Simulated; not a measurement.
# Ge4Pr2Ni2, PBE: a self-consistent calculation at fixed positions

Program: an electronic-structure code (development build), plane waves with its own PAW datasets. The cell is disordered. It was generated, and needn't be a real material.

## Input

Lengths are in Å, energies in eV and positions fractional. Keys for the starting density, mixing and convergence are left out.

```yaml
crystal:
  lattice:
    - [5.665684, -0.62346, -0.927725]
    - [0.171607, 5.041608, 0.88778]
    - [0.445354, 0.954209, 5.697501]
  atoms:
    - { symbol: Ge, position: [0.608037, 0.441563, 0.133381] }
    - { symbol: Ge, position: [0.385539, 0.430389, 0.762858] }
    - { symbol: Pr, position: [0.910363, 0.197067, 0.893545] }
    - { symbol: Pr, position: [0.086252, 0.525104, 0.312228] }
    - { symbol: Ge, position: [0.314424, 0.067902, 0.26421] }
    - { symbol: Ge, position: [0.476306, 0.869921, 0.84301] }
    - { symbol: Ni, position: [0.596948, 0.713423, 0.406651] }
    - { symbol: Ni, position: [0.090003, 0.867676, 0.63051] }
kpoints:
  mp_grid: { grid: [3, 4, 4], shift: [0.0, 0.5, 0.5] }
magnetization:
  spin_polarized: false
scf:
  occupations: { method: fermi_dirac, width: 0.0296 }
  lower_state_search: "off"
hamiltonian:
  pseudopotentials: { kind: paw }
  xc: pbe
basis:
  ecutwfc: 420
```

## Result

- Free energy: -42727.4455 eV per cell, -5340.9307 eV per atom (its zero depends on the PAW datasets)
- Energy extrapolated to zero smearing: -42727.3988 eV per cell
- Valence electrons: 118
- k-points at the start of the run: 24
- Spin: not polarised

Electrons near each atom are the smooth valence density's integral over a sphere (radii in Å: Ge 1.40, Pr 1.40, Ni 1.38). The spheres may overlap, only waves up to 11 Å⁻¹ are summed, and the values aren't ionic charges.

| Atom | Electrons |
|---|---|
| Ge 1 | 13.30 |
| Ge 2 | 13.16 |
| Pr 3 | 10.49 |
| Pr 4 | 10.52 |
| Ge 5 | 13.18 |
| Ge 6 | 13.05 |
| Ni 7 | 17.51 |
| Ni 8 | 17.47 |

Long-wave Fourier components of the smooth valence density, as its integral over the cell times exp(-iG·r), in electrons:

| h k l | d, Å | Re | Im |
|---|---|---|---|
| 1 0 0 | 5.731 | -18.7 | -12.9 |
| 0 0 1 | 5.445 | -6.12 | 1.04 |
| 0 1 0 | 4.813 | -1.72 | 14.7 |
| 0 1 1 | 4.392 | -7.32 | -12.7 |
| 1 0 -1 | 4.095 | -16.0 | -0.23 |
| 1 -1 0 | 3.824 | 12.8 | -5.31 |
| 1 0 1 | 3.815 | 0.47 | 14.5 |
| 1 -1 -1 | 3.713 | 1.87 | 4.84 |
| 1 1 0 | 3.561 | 9.31 | -19.0 |
| 1 1 1 | 3.296 | -10.4 | 18.3 |
| 0 1 -1 | 3.132 | 0.31 | -31.3 |
| 2 0 0 | 2.865 | 20.5 | -14.9 |
| 0 1 2 | 2.796 | -5.81 | 9.13 |
| 1 -1 1 | 2.756 | -18.5 | 2.34 |

This state isn't known to be the ground state.
